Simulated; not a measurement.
# Ge2Li2Al2, a composed functional: a self-consistent calculation at fixed positions

Program: an electronic-structure code (development build), plane waves with its own PAW datasets. The cell is a slab in vacuum. It was generated, and needn't be a real material.

## Input

Lengths are in Å, energies in eV and positions fractional. Keys for the starting density, mixing and convergence are left out.

```yaml
crystal:
  lattice:
    - [4.130341, 0.0, 0.0]
    - [2.134172, -3.875394, 0.0]
    - [0.0, 0.0, 19.205725]
  atoms:
    - { symbol: Ge, position: [0.669086, 0.676656, 0.092662] }
    - { symbol: Ge, position: [0.962676, 0.025064, 0.277701] }
    - { symbol: Li, position: [0.948046, 0.037784, 0.13816] }
    - { symbol: Li, position: [0.267598, 0.360827, 0.322111] }
    - { symbol: Al, position: [0.310239, 0.373763, 0.050041] }
    - { symbol: Al, position: [0.606662, 0.713921, 0.231348] }
kpoints:
  mp_grid: { grid: [5, 5, 1], shift: [0.0, 0.0, 0.0] }
magnetization:
  spin_polarized: false
scf:
  occupations: { method: fermi_dirac }
  lower_state_search: "off"
hamiltonian:
  pseudopotentials: { kind: paw }
  xc: { exchange: rpbe, correlation: lda }
basis:
  ecutwfc: 420
```

## Result

- Free energy: -10196.9501 eV per cell, -1699.4917 eV per atom (its zero depends on the PAW datasets)
- Energy extrapolated to zero smearing: -10196.9300 eV per cell
- Valence electrons: 40
- k-points at the start of the run: 13
- Spin: not polarised

Electrons near each atom are the smooth valence density's integral over a sphere (radii in Å: Ge 1.40, Li 1.40, Al 1.40). The spheres may overlap, only waves up to 11 Å⁻¹ are summed, and the values aren't ionic charges.

| Atom | Electrons |
|---|---|
| Ge 1 | 13.12 |
| Ge 2 | 13.08 |
| Li 3 | 2.80 |
| Li 4 | 2.61 |
| Al 5 | 1.93 |
| Al 6 | 2.01 |

Long-wave Fourier components of the smooth valence density, as the integral over the cell of the density times exp(-iG·r), in electrons:

| h k l | d, Å | Re | Im |
|---|---|---|---|
| 0 0 1 | 19.206 | 12.9 | -29.9 |
| 0 0 2 | 9.603 | -9.97 | -10.4 |
| 0 0 3 | 6.402 | 4.95 | -1.93 |
| 0 0 4 | 4.801 | 0.12 | -18.7 |
| 0 1 0 | 3.875 | 5.89 | 6.48 |
| 0 0 5 | 3.841 | -21.1 | -8.37 |
| 0 1 1 | 3.799 | -2.10 | 0.34 |
| 0 1 -1 | 3.799 | -7.54 | 16.3 |
| 1 1 0 | 3.672 | 4.63 | -6.55 |
| 1 0 0 | 3.618 | 5.96 | 10.4 |
| 1 1 1 | 3.607 | -8.64 | -14.4 |
| 1 1 -1 | 3.607 | -2.24 | -0.31 |
| 0 1 2 | 3.594 | -1.77 | 10.6 |
| 0 1 -2 | 3.594 | -21.6 | -0.46 |

This state isn't known to be the ground state.
